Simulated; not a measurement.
# Pt4Se8, PBEsol with spin-orbit coupling: a self-consistent calculation at fixed positions

Program: an electronic-structure code (development build), plane waves with its own PAW datasets. The cell is a known structure type with other elements put in, then strained and with its atoms displaced. It was generated, and needn't be a real material.

## Input

Lengths are in Å, energies in eV and positions fractional. Keys for the starting density, mixing and convergence are left out.

```yaml
crystal:
  lattice:
    - [6.220209, 0.016869, -0.001828]
    - [0.016869, 6.257217, 0.021581]
    - [-0.001828, 0.021581, 6.291762]
  atoms:
    - { symbol: Pt, position: [0.002542, 0.972333, 0.012713] }
    - { symbol: Pt, position: [0.487286, 0.995027, 0.462897] }
    - { symbol: Pt, position: [0.492025, 0.467982, 0.002221] }
    - { symbol: Pt, position: [0.009933, 0.505022, 0.489133] }
    - { symbol: Se, position: [0.377997, 0.411012, 0.369744] }
    - { symbol: Se, position: [0.115549, 0.610256, 0.892248] }
    - { symbol: Se, position: [0.919913, 0.09007, 0.609316] }
    - { symbol: Se, position: [0.636741, 0.868887, 0.126306] }
    - { symbol: Se, position: [0.591215, 0.633021, 0.615859] }
    - { symbol: Se, position: [0.886853, 0.400899, 0.119023] }
    - { symbol: Se, position: [0.074907, 0.882538, 0.36412] }
    - { symbol: Se, position: [0.390319, 0.112344, 0.873944] }
kpoints:
  mp_grid: { grid: [3, 3, 3], shift: [0.0, 0.0, 0.0] }
magnetization:
  noncollinear: true
  spin_orbit: true
scf:
  occupations: { method: fermi_dirac }
hamiltonian:
  pseudopotentials: { kind: paw_fr }
  xc: pbesol
basis:
  ecutwfc: 420
```

## Result

- Free energy: -93066.6840 eV per cell, -7755.5570 eV per atom (its zero depends on the PAW datasets)
- Energy extrapolated to zero smearing: -93066.5697 eV per cell
- Valence electrons: 200
- k-points at the start of the run: 14
- Spin: spinor wavefunctions, with every site's spin moment under 0.01 μB

Electrons near each atom are the smooth valence density's integral over a sphere (radii in Å: Pt 1.40, Se 1.40). The spheres may overlap, only waves up to 11 Å⁻¹ are summed, and the values aren't ionic charges.

| Atom | Electrons |
|---|---|
| Pt 1 | 17.10 |
| Pt 2 | 16.90 |
| Pt 3 | 17.03 |
| Pt 4 | 16.96 |
| Se 5 | 15.09 |
| Se 6 | 15.05 |
| Se 7 | 15.04 |
| Se 8 | 15.04 |
| Se 9 | 14.93 |
| Se 10 | 15.01 |
| Se 11 | 15.35 |
| Se 12 | 14.94 |

Long-wave Fourier components of the smooth valence density, as its integral over the cell times exp(-iG·r), in electrons:

| h k l | d, Å | Re | Im |
|---|---|---|---|
| 0 0 1 | 6.292 | 1.19 | -9.65 |
| 0 1 0 | 6.257 | -0.96 | 7.56 |
| 1 0 0 | 6.220 | 4.09 | -3.46 |
| 0 1 1 | 4.452 | -0.45 | -2.01 |
| 1 0 -1 | 4.425 | -4.54 | 3.84 |
| 1 1 0 | 4.423 | -0.80 | 8.75 |
| 1 0 1 | 4.422 | 3.58 | -0.76 |
| 0 1 -1 | 4.421 | -5.12 | -2.87 |
| 1 -1 0 | 4.399 | 8.97 | -0.29 |
| 1 1 1 | 3.626 | 12.5 | 7.20 |
| 1 -1 -1 | 3.614 | 6.66 | -9.63 |
| 1 1 -1 | 3.611 | 4.52 | 4.38 |
| 1 -1 1 | 3.596 | 7.02 | -8.84 |
| 0 0 2 | 3.146 | 47.8 | 4.38 |

This state isn't known to be the ground state.
